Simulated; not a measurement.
# Ir4Cm2, a composed functional: a self-consistent calculation at fixed positions

Program: an electronic-structure code (development build), plane waves with its own PAW datasets. The cell is a crystal's, with a point defect. It was generated, and needn't be a real material.

## Input

Lengths are in Å, energies in eV and positions fractional. Keys for the starting density, mixing and convergence are left out.

```yaml
crystal:
  lattice:
    - [0.093545, 3.864081, 3.693114]
    - [3.879496, 0.067024, 3.719636]
    - [3.991125, 4.002232, -0.044605]
  atoms:
    - { symbol: Ir, position: [0.668871, 0.65327, 0.602283] }
    - { symbol: Ir, position: [0.1473, 0.607688, 0.658855] }
    - { symbol: Ir, position: [0.619405, 0.645346, 0.074141] }
    - { symbol: Cm, position: [0.642922, 0.132558, 0.6247] }
    - { symbol: Cm, position: [0.0149, 0.024497, 0.965539] }
    - { symbol: Ir, position: [0.292386, 0.178887, 0.203696] }
kpoints:
  mp_grid: { grid: [4, 4, 4], shift: [0.5, 0.0, 0.5] }
magnetization:
  spin_polarized: false
scf:
  occupations: { method: fermi_dirac }
  lower_state_search: "off"
hamiltonian:
  pseudopotentials: { kind: paw }
  xc: { exchange: pbe, correlation: vwn5 }
basis:
  ecutwfc: 420
```

## Result

- Free energy: -80715.3773 eV per cell, -13452.5629 eV per atom (its zero depends on the PAW datasets)
- Energy extrapolated to zero smearing: -80714.8788 eV per cell
- Valence electrons: 104
- k-points at the start of the run: 32
- Spin: not polarised

Electrons near each atom are the smooth valence density's integral over a sphere (radii in Å: Ir 1.40, Cm 1.40). The spheres may overlap, only waves up to 11 Å⁻¹ are summed, and the values aren't ionic charges.

| Atom | Electrons |
|---|---|
| Ir 1 | 16.16 |
| Ir 2 | 16.18 |
| Ir 3 | 16.18 |
| Cm 4 | 16.13 |
| Cm 5 | 15.62 |
| Ir 6 | 15.78 |

Long-wave Fourier components of the smooth valence density, as its integral over the cell times exp(-iG·r), in electrons:

| h k l | d, Å | Re | Im |
|---|---|---|---|
| 0 0 1 | 4.540 | 1.42 | 12.7 |
| 1 1 1 | 4.469 | -10.1 | -8.37 |
| 0 1 0 | 4.374 | 1.66 | 5.80 |
| 1 0 0 | 4.333 | -6.67 | 6.18 |
| 1 0 1 | 3.895 | -3.31 | -0.05 |
| 0 1 1 | 3.885 | -0.50 | -7.82 |
| 1 1 0 | 3.728 | -4.56 | -4.09 |
| 1 1 2 | 2.826 | 15.7 | -0.70 |
| 0 1 -1 | 2.719 | 17.3 | 2.60 |
| 1 0 -1 | 2.695 | 14.8 | -9.98 |
| 1 2 1 | 2.684 | 15.1 | 11.1 |
| 1 -1 0 | 2.681 | 15.6 | -1.97 |
| 2 1 1 | 2.669 | 18.0 | 8.94 |
| 1 0 2 | 2.386 | 8.91 | 25.6 |

This state isn't known to be the ground state.
